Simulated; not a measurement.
# Au6Sn8Er2, PBE: a self-consistent calculation at fixed positions

Program: an electronic-structure code (development build), plane waves with its own PAW datasets. The cell is a known structure type with other elements put in, then strained and with its atoms displaced. It was generated, and needn't be a real material.

## Input

Lengths are in Å, energies in eV and positions fractional. Keys for the starting density, mixing and convergence are left out.

```yaml
crystal:
  lattice:
    - [4.430558, 0.019406, -0.01193]
    - [-2.198473, 3.78031, 0.000121]
    - [-0.054704, -0.030941, 20.68225]
  atoms:
    - { symbol: Au, position: [0.34765, 0.669508, 0.342499] }
    - { symbol: Au, position: [0.683106, 0.341522, 0.84712] }
    - { symbol: Sn, position: [0.003952, 0.999103, 0.025743] }
    - { symbol: Sn, position: [0.015627, 0.026106, 0.531527] }
    - { symbol: Au, position: [0.969062, 0.984323, 0.162788] }
    - { symbol: Au, position: [0.984156, 0.986656, 0.663844] }
    - { symbol: Au, position: [0.325688, 0.658307, 0.484774] }
    - { symbol: Au, position: [0.656244, 0.335733, 0.986855] }
    - { symbol: Sn, position: [0.664012, 0.325513, 0.408758] }
    - { symbol: Sn, position: [0.339031, 0.663334, 0.905353] }
    - { symbol: Sn, position: [0.011658, 0.999092, 0.294648] }
    - { symbol: Sn, position: [0.005762, 0.00182, 0.7942] }
    - { symbol: Sn, position: [0.677954, 0.341496, 0.124286] }
    - { symbol: Sn, position: [0.361723, 0.690195, 0.627354] }
    - { symbol: Er, position: [0.347897, 0.660695, 0.21123] }
    - { symbol: Er, position: [0.684334, 0.329082, 0.70894] }
kpoints:
  mp_grid: { grid: [5, 5, 1], shift: [0.0, 0.5, 0.5] }
magnetization:
  spin_polarized: false
scf:
  occupations: { method: fermi_dirac }
  lower_state_search: "off"
hamiltonian:
  pseudopotentials: { kind: paw }
  xc: pbe
basis:
  ecutwfc: 420
```

## Result

- Free energy: -151263.5357 eV per cell, -9453.9710 eV per atom (its zero depends on the PAW datasets)
- Energy extrapolated to zero smearing: -151262.9255 eV per cell
- Valence electrons: 270
- k-points at the start of the run: 13
- Spin: not polarised

Electrons near each atom are the smooth valence density's integral over a sphere (radii in Å: Au 1.40, Sn 1.40, Er 1.40). The spheres may overlap, only waves up to 11 Å⁻¹ are summed, and the values aren't ionic charges.

| Atom | Electrons |
|---|---|
| Au 1 | 18.07 |
| Au 2 | 18.05 |
| Sn 3 | 12.34 |
| Sn 4 | 12.33 |
| Au 5 | 18.32 |
| Au 6 | 18.38 |
| Au 7 | 17.99 |
| Au 8 | 18.03 |
| Sn 9 | 12.18 |
| Sn 10 | 12.21 |
| Sn 11 | 12.44 |
| Sn 12 | 12.42 |
| Sn 13 | 12.51 |
| Sn 14 | 12.54 |
| Er 15 | 20.38 |
| Er 16 | 20.39 |

Long-wave Fourier components of the smooth valence density, as its integral over the cell times exp(-iG·r), in electrons:

| h k l | d, Å | Re | Im |
|---|---|---|---|
| 0 0 1 | 20.682 | 0.36 | 0.37 |
| 0 0 2 | 10.341 | -19.1 | -9.67 |
| 0 0 3 | 6.894 | 1.62 | 1.47 |
| 0 0 4 | 5.170 | -2.67 | 28.4 |
| 0 0 5 | 4.136 | -2.06 | -2.64 |
| 1 0 0 | 3.840 | 1.52 | 5.46 |
| 1 -1 0 | 3.810 | 4.28 | 4.17 |
| 0 1 0 | 3.790 | 2.22 | 1.21 |
| 1 0 -1 | 3.779 | 28.9 | 25.4 |
| 1 0 1 | 3.771 | -27.9 | 32.9 |
| 1 -1 -1 | 3.749 | -27.2 | -25.2 |
| 1 -1 1 | 3.745 | 30.0 | -32.3 |
| 0 1 -1 | 3.730 | -30.3 | -27.4 |
| 0 1 1 | 3.726 | 26.7 | -24.1 |

This state isn't known to be the ground state.
